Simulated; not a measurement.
# Sr2B4Fe4, a composed functional: a self-consistent calculation at fixed positions

Program: an electronic-structure code (development build), plane waves with its own PAW datasets. The cell is a known structure type with other elements put in, then strained and with its atoms displaced. It was generated, and needn't be a real material.

## Input

Lengths are in Å, energies in eV and positions fractional. Keys for the starting density, mixing and convergence are left out.

```yaml
crystal:
  lattice:
    - [-0.040699, 4.577858, 2.909718]
    - [-0.015126, -4.706656, 3.110683]
    - [5.512391, 0.049819, -3.059861]
  atoms:
    - { symbol: Sr, position: [0.006598, 0.985457, 0.060041] }
    - { symbol: Sr, position: [0.840667, 0.300825, 0.534261] }
    - { symbol: B, position: [0.31541, 0.653237, 0.981778] }
    - { symbol: B, position: [0.648767, 0.301796, 0.006148] }
    - { symbol: B, position: [0.452479, 0.579705, 0.492731] }
    - { symbol: B, position: [0.095684, 0.889285, 0.487249] }
    - { symbol: Fe, position: [0.400737, 0.400637, 0.732656] }
    - { symbol: Fe, position: [0.646742, 0.639155, 0.249399] }
    - { symbol: Fe, position: [0.399534, 0.839109, 0.777782] }
    - { symbol: Fe, position: [0.091156, 0.581218, 0.239633] }
kpoints:
  mp_grid: { grid: [4, 4, 4], shift: [0.5, 0.0, 0.0] }
magnetization:
  spin_polarized: false
scf:
  occupations: { method: fermi_dirac, width: 0.0132 }
  lower_state_search: "off"
hamiltonian:
  pseudopotentials: { kind: paw }
  xc: { exchange: r2scan, correlation: pbe }
basis:
  ecutwfc: 500
```

## Result

- Free energy: -25671.9997 eV per cell, -2567.2000 eV per atom (its zero depends on the PAW datasets)
- Energy extrapolated to zero smearing: -25671.9956 eV per cell
- Valence electrons: 96
- k-points at the start of the run: 32
- Spin: not polarised

Electrons near each atom are the smooth valence density's integral over a sphere (radii in Å: Sr 1.40, B 1.15, Fe 1.40). The spheres may overlap, only waves up to 11 Å⁻¹ are summed, and the values aren't ionic charges.

| Atom | Electrons |
|---|---|
| Sr 1 | 8.11 |
| Sr 2 | 8.14 |
| B 3 | 2.89 |
| B 4 | 2.73 |
| B 5 | 2.77 |
| B 6 | 2.73 |
| Fe 7 | 15.95 |
| Fe 8 | 16.03 |
| Fe 9 | 16.07 |
| Fe 10 | 16.05 |

Long-wave Fourier components of the smooth valence density, as its integral over the cell times exp(-iG·r), in electrons:

| h k l | d, Å | Re | Im |
|---|---|---|---|
| 0 0 1 | 5.484 | 1.54 | -1.58 |
| 0 1 -1 | 4.684 | -6.83 | -6.13 |
| 0 1 0 | 4.639 | -22.3 | 17.3 |
| 1 -1 0 | 4.639 | 0.87 | 5.62 |
| 1 0 -1 | 4.544 | -17.4 | 21.8 |
| 1 0 0 | 4.482 | -10.9 | -9.27 |
| 1 -1 -1 | 3.552 | 7.89 | 1.67 |
| 1 -1 1 | 3.531 | -2.84 | -3.05 |
| 1 1 -1 | 3.008 | 0.59 | -9.28 |
| 0 1 -2 | 2.999 | 27.5 | -22.1 |
| 1 0 -2 | 2.967 | 16.9 | 18.4 |
| 0 1 1 | 2.964 | 18.3 | 17.5 |
| 1 0 1 | 2.915 | 15.9 | -25.6 |
| 0 0 2 | 2.742 | -30.8 | -4.11 |

This state isn't known to be the ground state.
